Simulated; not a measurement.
# ZrTe4Lu2Cs2, r2SCAN: a self-consistent calculation at fixed positions

Program: an electronic-structure code (development build), plane waves with its own PAW datasets. The cell is a known structure type with other elements put in, at an estimated volume. It was generated, and needn't be a real material.

## Input

Lengths are in Å, energies in eV and positions fractional. Keys for the starting density, mixing and convergence are left out.

```yaml
crystal:
  lattice:
    - [6.678595, 0.0, 0.0]
    - [3.339298, -7.780748, 0.0]
    - [0.0, 0.0, -6.688857]
  atoms:
    - { symbol: Zr, position: [0.0, 0.0, 0.0] }
    - { symbol: Te, position: [0.13618, 0.21242, 0.24098] }
    - { symbol: Te, position: [0.86382, 0.78758, 0.24098] }
    - { symbol: Te, position: [0.3486, 0.78758, 0.75902] }
    - { symbol: Te, position: [0.6514, 0.21242, 0.75902] }
    - { symbol: Lu, position: [0.0, 0.0, 0.5] }
    - { symbol: Lu, position: [0.5, 0.0, 0.0] }
    - { symbol: Cs, position: [0.5, 0.5, 0.2603] }
    - { symbol: Cs, position: [0.0, 0.5, 0.7397] }
kpoints:
  mp_grid: { grid: [3, 3, 3], shift: [0.0, 0.0, 0.5] }
magnetization:
  spin_polarized: false
scf:
  occupations: { method: fermi_dirac, width: 0.0678 }
  lower_state_search: "off"
hamiltonian:
  pseudopotentials: { kind: paw }
  xc: r2scan
basis:
  ecutwfc: 500
```

## Result

- Free energy: -73043.0354 eV per cell, -8115.8928 eV per atom (its zero depends on the PAW datasets)
- Energy extrapolated to zero smearing: -73042.9750 eV per cell
- Valence electrons: 144
- k-points at the start of the run: 8
- Spin: not polarised

Electrons near each atom are the smooth valence density's integral over a sphere (radii in Å: Zr 1.40, Te 1.40, Lu 1.40, Cs 1.40). The spheres may overlap, only waves up to 11 Å⁻¹ are summed, and the values aren't ionic charges.

| Atom | Electrons |
|---|---|
| Zr 1 | 10.14 |
| Te 2 | 14.29 |
| Te 3 | 14.29 |
| Te 4 | 14.29 |
| Te 5 | 14.29 |
| Lu 6 | 22.92 |
| Lu 7 | 22.94 |
| Cs 8 | 6.68 |
| Cs 9 | 6.68 |

Long-wave Fourier components of the smooth valence density, as its integral over the cell times exp(-iG·r), in electrons:

| h k l | d, Å | Re | Im |
|---|---|---|---|
| 0 1 0 | 7.781 | 56.2 | 0.00 |
| 0 0 1 | 6.689 | 12.5 | 0.00 |
| 1 0 0 | 6.137 | 11.9 | 0.00 |
| 1 1 0 | 6.137 | 11.9 | 0.00 |
| 0 1 1 | 5.072 | 10.5 | 0.00 |
| 0 1 -1 | 5.072 | 10.5 | 0.00 |
| 1 0 1 | 4.522 | -32.5 | -20.1 |
| 1 0 -1 | 4.522 | -32.5 | 20.1 |
| 1 1 1 | 4.522 | -32.5 | 20.1 |
| 1 1 -1 | 4.522 | -32.5 | -20.1 |
| 1 2 0 | 4.097 | 7.01 | 0.00 |
| 1 -1 0 | 4.097 | 7.01 | 0.00 |
| 0 2 0 | 3.890 | 14.9 | 0.00 |
| 1 2 1 | 3.494 | -30.3 | 46.4 |

This state isn't known to be the ground state.
